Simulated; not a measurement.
# LaBAl2In2, r2SCAN: a self-consistent calculation at fixed positions

Program: an electronic-structure code (development build), plane waves with its own PAW datasets. The cell is a known structure type with other elements put in, then strained and with its atoms displaced. It was generated, and needn't be a real material.

## Input

Lengths are in Å, energies in eV and positions fractional. Keys for the starting density, mixing and convergence are left out.

```yaml
crystal:
  lattice:
    - [4.587605, -0.050872, 0.037361]
    - [-0.050872, 4.566918, 0.042058]
    - [0.050234, 0.05655, 5.961779]
  atoms:
    - { symbol: La, position: [0.972556, 0.986869, 0.47785] }
    - { symbol: B, position: [0.972279, 0.000567, 0.984467] }
    - { symbol: Al, position: [0.530316, 0.461475, 0.219479] }
    - { symbol: Al, position: [0.48596, 0.466391, 0.66329] }
    - { symbol: In, position: [0.055266, 0.479628, 0.018445] }
    - { symbol: In, position: [0.467165, 0.05983, 0.004745] }
kpoints:
  mp_grid: { grid: [4, 4, 3], shift: [0.0, 0.0, 0.5] }
magnetization:
  spin_polarized: false
scf:
  occupations: { method: gaussian, width: 0.2978 }
  lower_state_search: "off"
hamiltonian:
  pseudopotentials: { kind: paw }
  xc: r2scan
basis:
  ecutwfc: 500
```

## Result

- Free energy: -18722.5436 eV per cell, -3120.4239 eV per atom (its zero depends on the PAW datasets)
- Energy extrapolated to zero smearing: -18722.4768 eV per cell
- Valence electrons: 46
- k-points at the start of the run: 26
- Spin: not polarised

Electrons near each atom are the smooth valence density's integral over a sphere (radii in Å: La 1.40, B 1.15, Al 1.40, In 1.40). The spheres may overlap, only waves up to 11 Å⁻¹ are summed, and the values aren't ionic charges.

| Atom | Electrons |
|---|---|
| La 1 | 8.16 |
| B 2 | 2.71 |
| Al 3 | 2.42 |
| Al 4 | 1.98 |
| In 5 | 11.81 |
| In 6 | 11.87 |

Long-wave Fourier components of the smooth valence density, as its integral over the cell times exp(-iG·r), in electrons:

| h k l | d, Å | Re | Im |
|---|---|---|---|
| 0 0 1 | 5.960 | 15.8 | -2.77 |
| 1 0 0 | 4.586 | 5.48 | -3.74 |
| 0 1 0 | 4.566 | 5.39 | -5.08 |
| 1 0 1 | 3.665 | -3.47 | -6.40 |
| 0 1 1 | 3.658 | -3.81 | -4.36 |
| 1 0 -1 | 3.606 | -3.29 | -4.16 |
| 0 1 -1 | 3.592 | -3.24 | -5.04 |
| 1 -1 0 | 3.273 | -6.55 | -0.46 |
| 1 1 0 | 3.200 | -8.62 | 4.78 |
| 0 0 2 | 2.980 | 19.2 | -1.43 |
| 1 -1 -1 | 2.870 | -15.0 | -1.31 |
| 1 -1 1 | 2.867 | -14.7 | -0.26 |
| 1 1 1 | 2.849 | -16.1 | 2.69 |
| 1 1 -1 | 2.790 | -16.2 | 1.49 |

This state isn't known to be the ground state.
